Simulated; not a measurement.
# Eu3SrO, PBE +U: a self-consistent calculation at fixed positions

Program: an electronic-structure code (development build), plane waves with its own PAW datasets. The cell is a known structure type with other elements put in, at an estimated volume. It was generated, and needn't be a real material.

## Input

Lengths are in Å, energies in eV and positions fractional. Keys for the starting density, mixing and convergence are left out.

```yaml
crystal:
  lattice:
    - [5.083263, 0.0, 0.0]
    - [0.0, 5.083263, 0.0]
    - [0.0, 0.0, 5.083263]
  atoms:
    - { symbol: Eu, position: [0.5, 0.0, 0.0], spin: 7.0 }
    - { symbol: Eu, position: [0.0, 0.5, 0.0], spin: 7.0 }
    - { symbol: Eu, position: [0.0, 0.0, 0.5], spin: 7.0 }
    - { symbol: Sr, position: [0.5, 0.5, 0.5] }
    - { symbol: O, position: [0.0, 0.0, 0.0] }
kpoints:
  mp_grid: { grid: [4, 4, 4], shift: [0.5, 0.5, 0.5] }
magnetization:
  spin_polarized: true
scf:
  occupations: { method: fermi_dirac }
hamiltonian:
  pseudopotentials: { kind: paw }
  xc: pbe
  hubbard:
    sites: [{ species: Eu, l: f, u_eff: 3.77 }]
    projectors: all-electron-ortho-atomic
basis:
  ecutwfc: 420
```

## Result

- Free energy: -30411.9345 eV per cell, -6082.3869 eV per atom (its zero depends on the PAW datasets)
- Energy extrapolated to zero smearing: -30411.8549 eV per cell
- Valence electrons: 67
- k-points at the start of the run: 4
- Spin: collinear
- Total spin moment of the cell: about 23.1 μB

Electrons near each atom are the smooth valence density's integral over a sphere (radii in Å: Eu 1.40, Sr 1.40, O 0.95). The spheres may overlap, only waves up to 11 Å⁻¹ are summed, and the values aren't ionic charges. The spin moments are the program's own, from other spheres that don't overlap.

| Atom | Electrons | Spin moment, μB |
|---|---|---|
| Eu 1 | 14.96 | 6.79 |
| Eu 2 | 14.96 | 6.79 |
| Eu 3 | 14.96 | 6.79 |
| Sr 4 | 8.16 | 0.33 |
| O 5 | 5.62 | -0.05 |

Long-wave Fourier components of the smooth valence density, as its integral over the cell times exp(-iG·r), in electrons:

| h k l | d, Å | Re | Im |
|---|---|---|---|
| 0 0 1 | 5.083 | 11.8 | 0.00 |
| 0 1 0 | 5.083 | 11.8 | 0.00 |
| 1 0 0 | 5.083 | 11.8 | 0.00 |
| 0 1 1 | 3.594 | -0.72 | 0.00 |
| 0 1 -1 | 3.594 | -0.72 | 0.00 |
| 1 0 1 | 3.594 | -0.72 | 0.00 |
| 1 0 -1 | 3.594 | -0.72 | 0.00 |
| 1 1 0 | 3.594 | -0.72 | 0.00 |
| 1 -1 0 | 3.594 | -0.72 | 0.00 |
| 1 1 1 | 2.935 | -28.6 | 0.00 |
| 1 1 -1 | 2.935 | -28.6 | 0.00 |
| 1 -1 1 | 2.935 | -28.6 | 0.00 |
| 1 -1 -1 | 2.935 | -28.6 | 0.00 |
| 0 0 2 | 2.542 | 32.9 | 0.00 |

This state isn't known to be the ground state.
